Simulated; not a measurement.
# Ge8O16, PBE +U: a self-consistent calculation at fixed positions

Program: an electronic-structure code (development build), plane waves with its own PAW datasets. The cell is a crystal's, with a point defect. It was generated, and needn't be a real material.

## Input

Lengths are in Å, energies in eV and positions fractional. Keys for the starting density, mixing and convergence are left out.

```yaml
crystal:
  lattice:
    - [4.35617801, 4.35617801, 0.0]
    - [-4.35617801, 4.35617801, 0.0]
    - [0.0, 0.0, 5.75015497]
  atoms:
    - { symbol: Ge, position: [0.0, 0.009459886, 0.012066181] }
    - { symbol: Ge, position: [0.0, 0.009459886, 0.487933819] }
    - { symbol: Ge, position: [0.5, 0.5, 0.0] }
    - { symbol: Ge, position: [0.5, 0.5, 0.5] }
    - { symbol: Ge, position: [0.5, 0.0, 0.25] }
    - { symbol: Ge, position: [0.5, 0.0, 0.75] }
    - { symbol: Ge, position: [0.0, 0.5, 0.25] }
    - { symbol: Ge, position: [0.0, 0.485291845, 0.75] }
    - { symbol: O, position: [0.304, 0.0, 0.0] }
    - { symbol: O, position: [0.304, 0.0, 0.5] }
    - { symbol: O, position: [0.804, 0.5, 0.0] }
    - { symbol: O, position: [0.804, 0.5, 0.5] }
    - { symbol: O, position: [0.696, 0.0, 0.0] }
    - { symbol: O, position: [0.696, 0.0, 0.5] }
    - { symbol: O, position: [0.196, 0.5, 0.0] }
    - { symbol: O, position: [0.196, 0.5, 0.5] }
    - { symbol: O, position: [0.5, 0.696, 0.25] }
    - { symbol: O, position: [0.5, 0.696, 0.75] }
    - { symbol: O, position: [0.0, 0.196, 0.25] }
    - { symbol: O, position: [0.0, 0.196, 0.75] }
    - { symbol: O, position: [0.5, 0.304, 0.25] }
    - { symbol: O, position: [0.5, 0.304, 0.75] }
    - { symbol: O, position: [0.0, 0.804, 0.25] }
    - { symbol: O, position: [0.0, 0.804, 0.75], spin: 1.0 }
kpoints:
  mp_grid: { grid: [3, 3, 3], shift: [0.0, 0.0, 0.5] }
magnetization:
  spin_polarized: true
scf:
  occupations: { method: fermi_dirac, width: 0.0656 }
hamiltonian:
  pseudopotentials: { kind: paw }
  xc: pbe
  hubbard:
    projectors: all-electron-ortho-atomic
    sites: [{ species: O, l: p, u_eff: 8.85 }]
basis:
  ecutwfc: 420
total_charge: 1
```

## Result

- Free energy: -43394.5155 eV per cell, -1808.1048 eV per atom (its zero depends on the PAW datasets)
- Energy extrapolated to zero smearing: -43394.5155 eV per cell
- Valence electrons: 207
- k-points at the start of the run: 8
- Spin: collinear

Electrons near each atom are the smooth valence density's integral over a sphere (radii in Å: Ge 1.40, O 0.95). The spheres may overlap, only waves up to 11 Å⁻¹ are summed, and the values aren't ionic charges. The spin moments are the program's own, from other spheres that don't overlap.

| Atom | Electrons | Spin moment, μB |
|---|---|---|
| Ge 1 | 14.52 | 0.00 |
| Ge 2 | 14.52 | 0.00 |
| Ge 3 | 14.45 | 0.00 |
| Ge 4 | 14.45 | 0.00 |
| Ge 5 | 14.45 | 0.00 |
| Ge 6 | 14.44 | 0.00 |
| Ge 7 | 14.45 | 0.00 |
| Ge 8 | 14.51 | 0.00 |
| O 9 | 5.94 | 0.01 |
| O 10 | 5.94 | 0.01 |
| O 11 | 5.94 | 0.00 |
| O 12 | 5.94 | 0.00 |
| O 13 | 5.94 | 0.01 |
| O 14 | 5.94 | 0.01 |
| O 15 | 5.94 | 0.00 |
| O 16 | 5.94 | 0.00 |
| O 17 | 5.93 | 0.00 |
| O 18 | 5.94 | 0.00 |
| O 19 | 6.02 | 0.00 |
| O 20 | 5.97 | 0.00 |
| O 21 | 5.94 | 0.00 |
| O 22 | 5.94 | 0.00 |
| O 23 | 5.95 | 0.00 |
| O 24 | 5.58 | 0.82 |

Long-wave Fourier components of the smooth valence density, as its integral over the cell times exp(-iG·r), in electrons:

| h k l | d, Å | Re | Im |
|---|---|---|---|
| 0 1 0 | 6.161 | -0.13 | -2.77 |
| 1 0 0 | 6.161 | -0.31 | 0.00 |
| 0 0 1 | 5.750 | 0.00 | -2.08 |
| 1 1 0 | 4.356 | -0.09 | -2.56 |
| 1 -1 0 | 4.356 | -0.09 | 2.56 |
| 0 1 1 | 4.204 | 1.25 | -1.72 |
| 0 1 -1 | 4.204 | -1.25 | 1.72 |
| 1 0 1 | 4.204 | 0.00 | -1.94 |
| 1 0 -1 | 4.204 | 0.00 | 1.94 |
| 1 1 1 | 3.472 | 1.12 | -1.60 |
| 1 1 -1 | 3.472 | -1.12 | 1.60 |
| 1 -1 1 | 3.472 | -1.12 | -1.60 |
| 1 -1 -1 | 3.472 | 1.12 | 1.60 |
| 0 2 0 | 3.080 | 84.0 | -0.74 |

This state isn't known to be the ground state.
